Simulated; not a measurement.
# Mg2Ge2O6, r2SCAN: a self-consistent calculation at fixed positions

Program: an electronic-structure code (development build), plane waves with its own PAW datasets. The cell is disordered. It was generated, and needn't be a real material.

## Input

Lengths are in Å, energies in eV and positions fractional. Keys for the starting density, mixing and convergence are left out.

```yaml
crystal:
  lattice:
    - [4.997074, 0.360996, -0.609155]
    - [0.081165, 4.144636, 0.562104]
    - [-0.965514, -0.790298, 5.112537]
  atoms:
    - { symbol: Mg, position: [0.804796, 0.447902, 0.296234] }
    - { symbol: Mg, position: [0.387828, 0.956039, 0.324632] }
    - { symbol: Ge, position: [0.559333, 0.504932, 0.685449] }
    - { symbol: Ge, position: [0.983562, 0.158472, 0.900922] }
    - { symbol: O, position: [0.431491, 0.243622, 0.978166] }
    - { symbol: O, position: [0.219264, 0.21464, 0.635181] }
    - { symbol: O, position: [0.607277, 0.855921, 0.996731] }
    - { symbol: O, position: [0.292, 0.647712, 0.921581] }
    - { symbol: O, position: [0.936298, 0.666015, 0.961729] }
    - { symbol: O, position: [0.091139, 0.827347, 0.611545] }
kpoints:
  mp_grid: { grid: [4, 4, 4], shift: [0.5, 0.0, 0.5] }
magnetization:
  spin_polarized: false
scf:
  occupations: { method: fermi_dirac }
  lower_state_search: "off"
hamiltonian:
  pseudopotentials: { kind: paw }
  xc: r2scan
basis:
  ecutwfc: 500
```

## Result

- Free energy: -15849.9327 eV per cell, -1584.9933 eV per atom (its zero depends on the PAW datasets)
- Energy extrapolated to zero smearing: -15849.8539 eV per cell
- Valence electrons: 84
- k-points at the start of the run: 32
- Spin: not polarised

Electrons near each atom are the smooth valence density's integral over a sphere (radii in Å: Mg 1.40, Ge 1.40, O 0.95). The spheres may overlap, only waves up to 11 Å⁻¹ are summed, and the values aren't ionic charges.

| Atom | Electrons |
|---|---|
| Mg 1 | 8.97 |
| Mg 2 | 9.06 |
| Ge 3 | 13.21 |
| Ge 4 | 13.14 |
| O 5 | 5.61 |
| O 6 | 5.65 |
| O 7 | 5.59 |
| O 8 | 5.56 |
| O 9 | 5.66 |
| O 10 | 5.51 |

Long-wave Fourier components of the smooth valence density, as the integral over the cell of the density times exp(-iG·r), in electrons:

| h k l | d, Å | Re | Im |
|---|---|---|---|
| 0 0 1 | 5.004 | 11.6 | 14.3 |
| 1 0 0 | 4.787 | -2.70 | -2.03 |
| 0 1 0 | 4.172 | -3.69 | -2.52 |
| 1 0 -1 | 4.160 | 0.43 | 0.67 |
| 1 1 0 | 3.261 | 5.11 | -17.3 |
| 0 1 1 | 3.206 | 6.10 | -6.51 |
| 0 1 -1 | 3.203 | 0.55 | 3.93 |
| 1 -1 0 | 3.041 | 5.15 | -8.24 |
| 1 1 -1 | 3.039 | 3.01 | -8.98 |
| 1 0 1 | 3.024 | 10.3 | 5.85 |
| 1 -1 -1 | 2.861 | 7.27 | -8.59 |
| 1 0 -2 | 2.567 | 7.84 | -11.5 |
| 1 1 1 | 2.503 | -8.39 | 19.7 |
| 0 0 2 | 2.502 | 0.88 | 8.77 |

This state isn't known to be the ground state.
